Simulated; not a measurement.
# YRbS2, PBE: a self-consistent calculation at fixed positions

Program: an electronic-structure code (development build), plane waves with its own PAW datasets. The cell is strained, with displaced atoms. It was generated, and needn't be a real material.

## Input

Lengths are in Å, energies in eV and positions fractional. Keys for the starting density, mixing and convergence are left out.

```yaml
crystal:
  lattice:
    - [3.951579, 0.000743, 0.010368]
    - [-1.975146, 3.465467, -0.040939]
    - [-1.95607, 1.077233, 7.325021]
  atoms:
    - { symbol: "Y", position: [0.534654, 0.524923, 0.481343] }
    - { symbol: Rb, position: [0.037307, 0.023094, 0.011794] }
    - { symbol: S, position: [0.220548, 0.773195, 0.687999] }
    - { symbol: S, position: [0.744135, 0.21461, 0.322982] }
kpoints:
  mp_grid: { grid: [5, 5, 3], shift: [0.0, 0.0, 0.0] }
magnetization:
  spin_polarized: false
scf:
  occupations: { method: fermi_dirac }
  lower_state_search: "off"
hamiltonian:
  pseudopotentials: { kind: paw }
  xc: pbe
basis:
  ecutwfc: 420
```

## Result

- Free energy: -8926.9245 eV per cell, -2231.7311 eV per atom (its zero depends on the PAW datasets)
- Energy extrapolated to zero smearing: -8926.9245 eV per cell
- Valence electrons: 32
- k-points at the start of the run: 38
- Spin: not polarised

Electrons near each atom are the smooth valence density's integral over a sphere (radii in Å: Y 1.40, Rb 1.40, S 1.32). The spheres may overlap, only waves up to 11 Å⁻¹ are summed, and the values aren't ionic charges.

| Atom | Electrons |
|---|---|
| Y 1 | 9.04 |
| Rb 2 | 7.50 |
| S 3 | 5.41 |
| S 4 | 5.58 |

Long-wave Fourier components of the smooth valence density, as the integral over the cell of the density times exp(-iG·r), in electrons:

| h k l | d, Å | Re | Im |
|---|---|---|---|
| 0 0 1 | 7.341 | -6.14 | -1.44 |
| 0 0 2 | 3.670 | 6.55 | 1.06 |
| 0 1 0 | 3.434 | 0.13 | 0.27 |
| 1 0 0 | 3.389 | -0.62 | 0.26 |
| 1 -1 -1 | 3.384 | 0.08 | 1.09 |
| 1 -1 0 | 3.291 | 4.36 | -1.24 |
| 0 1 1 | 3.286 | 4.23 | -1.29 |
| 1 0 -1 | 3.283 | 4.23 | -3.53 |
| 0 1 -1 | 2.961 | 13.5 | -1.35 |
| 1 0 1 | 2.906 | 13.4 | -1.37 |
| 1 -1 -2 | 2.893 | 13.0 | -0.60 |
| 1 -1 1 | 2.727 | 1.72 | -0.71 |
| 1 0 -2 | 2.716 | 2.46 | 2.32 |
| 0 1 2 | 2.696 | 1.51 | -1.45 |

This state isn't known to be the ground state.
